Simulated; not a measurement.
# Br6Pr2, LDA: a self-consistent calculation at fixed positions

Program: an electronic-structure code (development build), plane waves with its own PAW datasets. The cell matches entry 1539212 of the Crystallography Open Database, at 1.016 times its volume per atom.

## Input

Lengths are in Å, energies in eV and positions fractional. Keys for the starting density, mixing and convergence are left out.

```yaml
crystal:
  lattice:
    - [3.96413, 6.866072, 0.0]
    - [-3.96413, 6.866072, 0.0]
    - [0.0, 0.0, 4.418328]
  atoms:
    - { symbol: Br, position: [0.2971, 0.0858, 0.25] }
    - { symbol: Br, position: [0.9142, 0.3829, 0.75] }
    - { symbol: Br, position: [0.6171, 0.2971, 0.25] }
    - { symbol: Br, position: [0.7029, 0.9142, 0.75] }
    - { symbol: Br, position: [0.0858, 0.6171, 0.25] }
    - { symbol: Br, position: [0.3829, 0.7029, 0.75] }
    - { symbol: Pr, position: [0.6667, 0.6666, 0.25] }
    - { symbol: Pr, position: [0.3334, 0.3333, 0.75] }
kpoints:
  mp_grid: { grid: [3, 3, 4], shift: [0.0, 0.0, 0.5] }
magnetization:
  spin_polarized: true
  magnetic_field: -7.22
scf:
  occupations: { method: fermi_dirac, width: 0.0762 }
hamiltonian:
  pseudopotentials: { kind: paw }
  xc: lda
basis:
  ecutwfc: 420
```

## Result

- Free energy: -29681.8421 eV per cell, -3710.2303 eV per atom (its zero depends on the PAW datasets)
- Energy extrapolated to zero smearing: -29681.6142 eV per cell
- Valence electrons: 68
- k-points at the start of the run: 10
- Spin: collinear
- Total spin moment of the cell: about -4.0 μB

Electrons near each atom are the smooth valence density's integral over a sphere (radii in Å: Br 1.40, Pr 1.40). The spheres may overlap, only waves up to 11 Å⁻¹ are summed, and the values aren't ionic charges. The spin moments are the program's own, from other spheres that don't overlap.

| Atom | Electrons | Spin moment, μB |
|---|---|---|
| Br 1 | 6.08 | 0.03 |
| Br 2 | 6.08 | 0.03 |
| Br 3 | 6.08 | 0.03 |
| Br 4 | 6.08 | 0.03 |
| Br 5 | 6.08 | 0.03 |
| Br 6 | 6.08 | 0.03 |
| Pr 7 | 10.28 | -2.04 |
| Pr 8 | 10.28 | -2.04 |

Long-wave Fourier components of the smooth valence density, as its integral over the cell times exp(-iG·r), in electrons:

| h k l | d, Å | Re | Im |
|---|---|---|---|
| 0 1 0 | 6.866 | -12.6 | 0.00 |
| 1 0 0 | 6.866 | -12.6 | 0.00 |
| 1 1 0 | 6.866 | -12.6 | 0.00 |
| 1 -1 0 | 3.964 | 5.44 | -0.01 |
| 1 2 0 | 3.964 | 5.44 | 0.00 |
| 2 1 0 | 3.964 | 5.44 | 0.00 |
| 0 1 1 | 3.716 | 6.03 | 0.00 |
| 0 1 -1 | 3.716 | -6.03 | 0.00 |
| 1 0 1 | 3.716 | 6.03 | 0.00 |
| 1 0 -1 | 3.716 | -6.03 | 0.00 |
| 1 1 1 | 3.716 | -6.03 | 0.00 |
| 1 1 -1 | 3.716 | 6.03 | 0.00 |
| 0 2 0 | 3.433 | -8.27 | 0.00 |
| 2 0 0 | 3.433 | -8.27 | 0.00 |

This state isn't known to be the ground state. An open f shell has many self-consistent states, and a run often ends in a higher one.
